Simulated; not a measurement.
# As2Sc2, RPBE: a self-consistent calculation at fixed positions

Program: an electronic-structure code (development build), plane waves with its own PAW datasets. The cell is disordered. It was generated, and needn't be a real material.

## Input

Lengths are in Å, energies in eV and positions fractional. Keys for the starting density, mixing and convergence are left out.

```yaml
crystal:
  lattice:
    - [4.065217, 0.345168, 0.469513]
    - [-0.28491, 3.988263, -0.144206]
    - [0.690378, 0.34245, 5.200548]
  atoms:
    - { symbol: As, position: [0.498135, 0.82172, 0.143369] }
    - { symbol: As, position: [0.432448, 0.2575, 0.499426] }
    - { symbol: Sc, position: [0.953894, 0.764298, 0.660625] }
    - { symbol: Sc, position: [0.038177, 0.326448, 0.128181] }
kpoints:
  mp_grid: { grid: [5, 5, 4], shift: [0.5, 0.5, 0.5] }
magnetization:
  spin_polarized: false
scf:
  occupations: { method: fermi_dirac }
  lower_state_search: "off"
hamiltonian:
  pseudopotentials: { kind: paw }
  xc: rpbe
basis:
  ecutwfc: 420
```

## Result

- Free energy: -14006.9697 eV per cell, -3501.7424 eV per atom (its zero depends on the PAW datasets)
- Energy extrapolated to zero smearing: -14006.9305 eV per cell
- Valence electrons: 52
- k-points at the start of the run: 50
- Spin: not polarised

Electrons near each atom are the smooth valence density's integral over a sphere (radii in Å: As 1.40, Sc 1.40). The spheres may overlap, only waves up to 11 Å⁻¹ are summed, and the values aren't ionic charges.

| Atom | Electrons |
|---|---|
| As 1 | 14.16 |
| As 2 | 14.17 |
| Sc 3 | 9.48 |
| Sc 4 | 9.57 |

Long-wave Fourier components of the smooth valence density, as its integral over the cell times exp(-iG·r), in electrons:

| h k l | d, Å | Re | Im |
|---|---|---|---|
| 0 0 1 | 5.091 | -3.43 | -9.01 |
| 0 1 0 | 4.000 | 1.66 | -0.34 |
| 1 0 0 | 3.978 | -7.57 | -4.66 |
| 1 0 1 | 3.598 | 1.32 | 11.8 |
| 0 1 1 | 3.174 | -1.59 | 7.92 |
| 0 1 -1 | 3.118 | 3.32 | 9.49 |
| 1 1 0 | 2.827 | -12.8 | 1.59 |
| 1 -1 0 | 2.814 | 0.82 | 0.27 |
| 1 0 -1 | 2.814 | 6.24 | -6.07 |
| 1 1 1 | 2.698 | -15.5 | -15.0 |
| 1 -1 1 | 2.653 | 6.06 | 25.8 |
| 0 0 2 | 2.546 | 4.37 | -18.9 |
| 1 0 2 | 2.437 | -8.25 | -5.26 |
| 1 -1 -1 | 2.309 | -20.7 | 12.3 |

This state isn't known to be the ground state.
